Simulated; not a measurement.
# Ta4Te8NiCo3, a composed functional: a self-consistent calculation at fixed positions

Program: an electronic-structure code (development build), plane waves with its own PAW datasets. The cell is a crystal's, with a point defect. It was generated, and needn't be a real material.

## Input

Lengths are in Å, energies in eV and positions fractional. Keys for the starting density, mixing and convergence are left out.

```yaml
crystal:
  lattice:
    - [8.265749, -0.041537, -0.127653]
    - [-0.03192, 6.373398, 0.012225]
    - [-3.670824, 0.031476, 6.92798]
  atoms:
    - { symbol: Ta, position: [0.495965, 0.479461, 0.206009] }
    - { symbol: Ta, position: [0.504497, 0.988561, 0.291959] }
    - { symbol: Ta, position: [0.518847, 0.517774, 0.80232] }
    - { symbol: Ta, position: [0.480614, 0.026614, 0.699125] }
    - { symbol: Te, position: [0.179298, 0.752445, 0.097888] }
    - { symbol: Te, position: [0.814791, 0.250662, 0.409787] }
    - { symbol: Te, position: [0.798555, 0.24296, 0.899729] }
    - { symbol: Te, position: [0.180949, 0.742219, 0.586763] }
    - { symbol: Te, position: [0.73167, 0.747538, 0.640325] }
    - { symbol: Te, position: [0.283537, 0.250959, 0.857959] }
    - { symbol: Te, position: [0.26965, 0.247906, 0.366213] }
    - { symbol: Te, position: [0.720086, 0.757526, 0.144848] }
    - { symbol: Ni, position: [0.390735, 0.657725, 0.425133] }
    - { symbol: Co, position: [0.590483, 0.147927, 0.053252] }
    - { symbol: Co, position: [0.605748, 0.347432, 0.572091] }
    - { symbol: Co, position: [0.399451, 0.84589, 0.9466] }
kpoints:
  mp_grid: { grid: [3, 3, 3], shift: [0.5, 0.0, 0.5] }
magnetization:
  spin_polarized: false
scf:
  occupations: { method: gaussian, width: 0.1109 }
  lower_state_search: "off"
hamiltonian:
  pseudopotentials: { kind: paw }
  xc:
    exchange: { pbe: { weight: 1.0, kappa: 1.032, mu: 0.2671 } }
    correlation: pbesol
basis:
  ecutwfc: 420
```

## Result

- Free energy: -117702.8544 eV per cell, -7356.4284 eV per atom (its zero depends on the PAW datasets)
- Energy extrapolated to zero smearing: -117702.8272 eV per cell
- Valence electrons: 249
- k-points at the start of the run: 14
- Spin: not polarised

Electrons near each atom are the smooth valence density's integral over a sphere (radii in Å: Ta 1.40, Te 1.40, Ni 1.38, Co 1.39). The spheres may overlap, only waves up to 11 Å⁻¹ are summed, and the values aren't ionic charges.

| Atom | Electrons |
|---|---|
| Ta 1 | 11.23 |
| Ta 2 | 11.28 |
| Ta 3 | 11.27 |
| Ta 4 | 11.32 |
| Te 5 | 14.27 |
| Te 6 | 14.26 |
| Te 7 | 14.38 |
| Te 8 | 14.23 |
| Te 9 | 14.21 |
| Te 10 | 14.35 |
| Te 11 | 14.26 |
| Te 12 | 14.33 |
| Ni 13 | 18.12 |
| Co 14 | 17.36 |
| Co 15 | 17.24 |
| Co 16 | 17.18 |

Long-wave Fourier components of the smooth valence density, as its integral over the cell times exp(-iG·r), in electrons:

| h k l | d, Å | Re | Im |
|---|---|---|---|
| 1 0 0 | 7.244 | -84.5 | -0.80 |
| 1 0 -1 | 6.920 | -0.39 | 1.41 |
| 0 0 1 | 6.870 | -0.99 | -0.91 |
| 0 1 0 | 6.373 | 0.73 | 0.23 |
| 1 -1 0 | 4.802 | -27.2 | -3.48 |
| 1 1 0 | 4.768 | 25.2 | 2.33 |
| 1 -1 -1 | 4.713 | -27.6 | -2.13 |
| 0 1 1 | 4.681 | 27.7 | -0.98 |
| 0 1 -1 | 4.664 | 16.8 | 0.91 |
| 1 1 -1 | 4.664 | -21.4 | 1.75 |
| 2 0 -1 | 4.128 | 4.04 | -0.56 |
| 1 0 1 | 4.096 | -7.97 | 1.26 |
| 1 0 -2 | 3.920 | -24.3 | -0.38 |
| 2 0 0 | 3.622 | -23.7 | -0.26 |

This state isn't known to be the ground state.
